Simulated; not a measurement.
# Tl6Ta, PBE: a self-consistent calculation at fixed positions

Program: an electronic-structure code (development build), plane waves with its own PAW datasets. The cell is a crystal's, with a point defect. It was generated, and needn't be a real material.

## Input

Lengths are in Å, energies in eV and positions fractional. Keys for the starting density, mixing and convergence are left out.

```yaml
crystal:
  lattice:
    - [9.131749, -0.0848, 0.241171]
    - [-0.0424, 4.491961, -0.021764]
    - [0.120585, -0.021764, 4.909514]
  atoms:
    - { symbol: Tl, position: [0.991386, 0.417566, 0.489378] }
    - { symbol: Tl, position: [0.515176, 0.598971, 0.480113] }
    - { symbol: Tl, position: [0.251043, 0.118535, 0.515938] }
    - { symbol: Tl, position: [0.737276, 0.021196, 0.473387] }
    - { symbol: Tl, position: [0.296729, 0.538325, 0.107884] }
    - { symbol: Tl, position: [0.727213, 0.54539, 0.004504] }
    - { symbol: Ta, position: [0.953313, 0.070285, 0.907787] }
kpoints:
  mp_grid: { grid: [2, 4, 4], shift: [0.0, 0.5, 0.0] }
magnetization:
  spin_polarized: false
scf:
  occupations: { method: fermi_dirac }
  lower_state_search: "off"
hamiltonian:
  pseudopotentials: { kind: paw }
  xc: pbe
basis:
  ecutwfc: 420
```

## Result

- Free energy: -78591.3106 eV per cell, -11227.3301 eV per atom (its zero depends on the PAW datasets)
- Energy extrapolated to zero smearing: -78591.2233 eV per cell
- Valence electrons: 91
- k-points at the start of the run: 16
- Spin: not polarised

Electrons near each atom are the smooth valence density's integral over a sphere (radii in Å: Tl 1.40, Ta 1.40). The spheres may overlap, only waves up to 11 Å⁻¹ are summed, and the values aren't ionic charges.

| Atom | Electrons |
|---|---|
| Tl 1 | 11.48 |
| Tl 2 | 11.39 |
| Tl 3 | 11.36 |
| Tl 4 | 11.40 |
| Tl 5 | 11.31 |
| Tl 6 | 11.34 |
| Ta 7 | 10.92 |

Long-wave Fourier components of the smooth valence density, as its integral over the cell times exp(-iG·r), in electrons:

| h k l | d, Å | Re | Im |
|---|---|---|---|
| 1 0 0 | 9.122 | 5.24 | 5.60 |
| 0 0 1 | 4.904 | -13.7 | -3.71 |
| 2 0 0 | 4.561 | -9.56 | 5.60 |
| 0 1 0 | 4.491 | -9.59 | -5.93 |
| 1 0 1 | 4.414 | 0.34 | 10.5 |
| 1 0 -1 | 4.231 | 8.50 | -3.88 |
| 1 -1 0 | 4.059 | 14.4 | 17.3 |
| 1 1 0 | 4.000 | 5.33 | -10.7 |
| 2 0 1 | 3.428 | -7.49 | 13.1 |
| 0 1 -1 | 3.326 | -11.6 | -2.51 |
| 0 1 1 | 3.298 | -4.40 | 15.3 |
| 2 0 -1 | 3.258 | -7.26 | -0.35 |
| 2 -1 0 | 3.230 | -9.52 | 0.29 |
| 1 -1 1 | 3.175 | 8.58 | -2.79 |

This state isn't known to be the ground state.
